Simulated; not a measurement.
# In2O6B2, r2SCAN: a self-consistent calculation at fixed positions

Program: an electronic-structure code (development build), plane waves with its own PAW datasets. The cell is strained, with displaced atoms. It was generated, and needn't be a real material.

## Input

Lengths are in Å, energies in eV and positions fractional. Keys for the starting density, mixing and convergence are left out.

```yaml
crystal:
  lattice:
    - [2.317831, 3.97761, 0.007714]
    - [-2.456355, 4.057587, -0.010482]
    - [-2.390761, 1.377479, 5.068133]
  atoms:
    - { symbol: In, position: [0.005546, 0.992969, 0.004685] }
    - { symbol: In, position: [0.502457, 0.995115, 0.503865] }
    - { symbol: O, position: [0.959204, 0.793573, 0.748108] }
    - { symbol: O, position: [0.259674, 0.213677, 0.75396] }
    - { symbol: O, position: [0.545511, 0.499828, 0.754961] }
    - { symbol: O, position: [0.033707, 0.224439, 0.241708] }
    - { symbol: O, position: [0.755535, 0.778355, 0.249176] }
    - { symbol: O, position: [0.470738, 0.504529, 0.248965] }
    - { symbol: B, position: [0.248777, 0.494874, 0.748354] }
    - { symbol: B, position: [0.754934, 0.490911, 0.257277] }
kpoints:
  mp_grid: { grid: [5, 5, 4], shift: [0.5, 0.5, 0.5] }
magnetization:
  spin_polarized: false
scf:
  occupations: { method: gaussian, width: 0.0242 }
  lower_state_search: "off"
hamiltonian:
  pseudopotentials: { kind: paw }
  xc: r2scan
basis:
  ecutwfc: 500
```

## Result

- Free energy: -14954.7074 eV per cell, -1495.4707 eV per atom (its zero depends on the PAW datasets)
- Energy extrapolated to zero smearing: -14954.7074 eV per cell
- Valence electrons: 68
- k-points at the start of the run: 50
- Spin: not polarised

Electrons near each atom are the smooth valence density's integral over a sphere (radii in Å: In 1.40, O 0.95, B 1.15). The spheres may overlap, only waves up to 11 Å⁻¹ are summed, and the values aren't ionic charges.

| Atom | Electrons |
|---|---|
| In 1 | 11.76 |
| In 2 | 11.73 |
| O 3 | 5.95 |
| O 4 | 6.04 |
| O 5 | 5.97 |
| O 6 | 6.00 |
| O 7 | 6.00 |
| O 8 | 6.05 |
| B 9 | 5.59 |
| B 10 | 6.12 |

Long-wave Fourier components of the smooth valence density, as the integral over the cell of the density times exp(-iG·r), in electrons:

| h k l | d, Å | Re | Im |
|---|---|---|---|
| 0 0 1 | 5.078 | 0.49 | -0.07 |
| 0 1 1 | 4.011 | 0.11 | 0.49 |
| 1 0 0 | 3.913 | -0.08 | 0.60 |
| 1 1 0 | 3.884 | -0.27 | -0.48 |
| 0 1 0 | 3.665 | 8.41 | 0.59 |
| 1 0 -1 | 3.562 | 8.80 | 0.29 |
| 1 1 1 | 3.552 | 8.22 | -0.51 |
| 0 1 2 | 2.801 | 21.2 | -0.55 |
| 1 0 1 | 2.781 | 20.7 | -1.24 |
| 1 1 -1 | 2.764 | 21.1 | 0.20 |
| 0 0 2 | 2.539 | -13.1 | -0.79 |
| 0 1 -1 | 2.467 | -0.23 | -0.85 |
| 1 1 2 | 2.427 | 0.09 | 0.25 |
| 1 0 -2 | 2.426 | 0.08 | 0.06 |

This state isn't known to be the ground state.
